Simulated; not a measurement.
# Ta2O5, PBE: a self-consistent calculation at fixed positions

Program: an electronic-structure code (development build), plane waves with its own PAW datasets. The cell is strained, with displaced atoms. It was generated, and needn't be a real material.

## Input

Lengths are in Å, energies in eV and positions fractional. Keys for the starting density, mixing and convergence are left out.

```yaml
crystal:
  lattice:
    - [2.6073338, 2.28921105, 0.11005167]
    - [2.57552427, -2.25384021, -0.00054727]
    - [1.69687244, -0.11849893, -5.389063]
  atoms:
    - { symbol: Ta, position: [0.19989145, 0.22136069, 0.74173549] }
    - { symbol: Ta, position: [0.76279949, 0.79116626, 0.24890706] }
    - { symbol: O, position: [0.35762308, 0.02953487, 0.06046329] }
    - { symbol: O, position: [0.96119086, 0.63524199, 0.9334964] }
    - { symbol: O, position: [0.7547344, 0.38537361, 0.6857291] }
    - { symbol: O, position: [0.62465133, 0.23480097, 0.33266035] }
    - { symbol: O, position: [0.20665221, 0.82313481, 0.49843265] }
kpoints:
  mp_grid: { grid: [5, 5, 4], shift: [0.0, 0.0, 0.0] }
magnetization:
  spin_polarized: false
scf:
  occupations: { method: cold, width: 0.0421 }
  lower_state_search: "off"
hamiltonian:
  pseudopotentials: { kind: paw }
  xc: pbe
basis:
  ecutwfc: 420
```

## Result

- Free energy: -22701.3298 eV per cell, -3243.0471 eV per atom (its zero depends on the PAW datasets)
- Energy extrapolated to zero smearing: -22701.3298 eV per cell
- Valence electrons: 56
- k-points at the start of the run: 51
- Spin: not polarised

Electrons near each atom are the smooth valence density's integral over a sphere (radii in Å: Ta 1.40, O 0.95). The spheres may overlap, only waves up to 11 Å⁻¹ are summed, and the values aren't ionic charges.

| Atom | Electrons |
|---|---|
| Ta 1 | 12.73 |
| Ta 2 | 12.59 |
| O 3 | 5.94 |
| O 4 | 5.89 |
| O 5 | 6.14 |
| O 6 | 6.10 |
| O 7 | 5.82 |

Long-wave Fourier components of the smooth valence density, as its integral over the cell times exp(-iG·r), in electrons:

| h k l | d, Å | Re | Im |
|---|---|---|---|
| 0 0 1 | 5.419 | -0.66 | 0.42 |
| 1 0 0 | 3.400 | 2.55 | 1.33 |
| 0 1 0 | 3.308 | 3.63 | -1.04 |
| 0 1 1 | 3.152 | 10.8 | -4.95 |
| 1 0 1 | 3.106 | 11.4 | 6.47 |
| 0 0 2 | 2.709 | -6.36 | 0.19 |
| 1 0 -1 | 2.697 | -6.71 | -7.61 |
| 0 1 -1 | 2.581 | -7.59 | 8.05 |
| 1 1 1 | 2.548 | -4.09 | 0.46 |
| 1 1 0 | 2.487 | -6.60 | -1.78 |
| 0 1 2 | 2.370 | 0.70 | 6.60 |
| 1 0 2 | 2.301 | -1.39 | -7.51 |
| 1 -1 0 | 2.269 | -2.53 | -12.3 |
| 1 1 2 | 2.159 | -2.96 | 0.65 |

This state isn't known to be the ground state.
